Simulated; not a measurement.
# H7Te7, r2SCAN: a self-consistent calculation at fixed positions

Program: an electronic-structure code (development build), plane waves with its own PAW datasets. The cell is a slab in vacuum. It was generated, and needn't be a real material.

## Input

Lengths are in Å, energies in eV and positions fractional. Keys for the starting density, mixing and convergence are left out.

```yaml
crystal:
  lattice:
    - [4.049549, 0.0, 0.0]
    - [2.008608, -3.517814, 0.0]
    - [0.0, 0.0, 38.15051127]
  atoms:
    - { symbol: H, position: [0.062821, 0.14086, 0.22280173] }
    - { symbol: H, position: [0.473996, 0.34769, 0.30191151] }
    - { symbol: H, position: [0.769052, 0.755102, 0.38256432] }
    - { symbol: H, position: [0.162058, 0.163582, 0.47340388] }
    - { symbol: H, position: [0.397335, 0.470976, 0.56171018] }
    - { symbol: H, position: [0.764966, 0.754202, 0.65504135] }
    - { symbol: H, position: [0.236918, 0.006337, 0.72675802] }
    - { symbol: Te, position: [0.832228, 0.794185, 0.26581763] }
    - { symbol: Te, position: [0.122827, 0.004847, 0.34725238] }
    - { symbol: Te, position: [0.542918, 0.268719, 0.43144151] }
    - { symbol: Te, position: [0.685744, 0.784564, 0.51489838] }
    - { symbol: Te, position: [0.160701, 0.050843, 0.60187074] }
    - { symbol: Te, position: [0.462638, 0.438177, 0.69138999] }
    - { symbol: Te, position: [0.661758, 0.777951, 0.77719827] }
kpoints:
  mp_grid: { grid: [5, 5, 1], shift: [0.0, 0.0, 0.0] }
magnetization:
  spin_polarized: false
scf:
  occupations: { method: fermi_dirac }
  lower_state_search: "off"
hamiltonian:
  pseudopotentials: { kind: paw }
  xc: r2scan
efield:
  axis: 3
  dipole_correction: true
basis:
  ecutwfc: 500
```

## Result

- Free energy: -49057.8120 eV per cell, -3504.1294 eV per atom (its zero depends on the PAW datasets)
- Energy extrapolated to zero smearing: -49057.6272 eV per cell
- Valence electrons: 119
- k-points at the start of the run: 13
- Spin: not polarised

Electrons near each atom are the smooth valence density's integral over a sphere (radii in Å: H 0.66, Te 1.40). The spheres may overlap, only waves up to 11 Å⁻¹ are summed, and the values aren't ionic charges.

| Atom | Electrons |
|---|---|
| H 1 | 0.44 |
| H 2 | 0.44 |
| H 3 | 0.44 |
| H 4 | 0.45 |
| H 5 | 0.42 |
| H 6 | 0.43 |
| H 7 | 0.45 |
| Te 8 | 13.75 |
| Te 9 | 13.78 |
| Te 10 | 13.78 |
| Te 11 | 13.76 |
| Te 12 | 13.76 |
| Te 13 | 13.76 |
| Te 14 | 13.78 |

Long-wave Fourier components of the smooth valence density, as its integral over the cell times exp(-iG·r), in electrons:

| h k l | d, Å | Re | Im |
|---|---|---|---|
| 0 0 1 | 38.151 | -60.4 | 5.44 |
| 0 0 2 | 19.075 | -18.4 | 6.21 |
| 0 0 3 | 12.717 | 12.9 | -5.34 |
| 0 0 4 | 9.538 | 15.5 | -8.19 |
| 0 0 5 | 7.630 | -2.12 | 0.84 |
| 0 0 6 | 6.358 | -9.33 | 9.45 |
| 0 0 7 | 5.450 | -3.21 | 4.45 |
| 0 0 8 | 4.769 | 3.39 | -6.45 |
| 0 0 9 | 4.239 | 4.12 | -16.0 |
| 0 0 10 | 3.815 | 7.02 | 4.21 |
| 0 1 0 | 3.518 | 17.0 | 12.3 |
| 1 0 0 | 3.517 | -11.8 | 11.2 |
| 0 1 1 | 3.503 | -12.5 | -7.57 |
| 0 1 -1 | 3.503 | -10.1 | 15.8 |

This state isn't known to be the ground state.
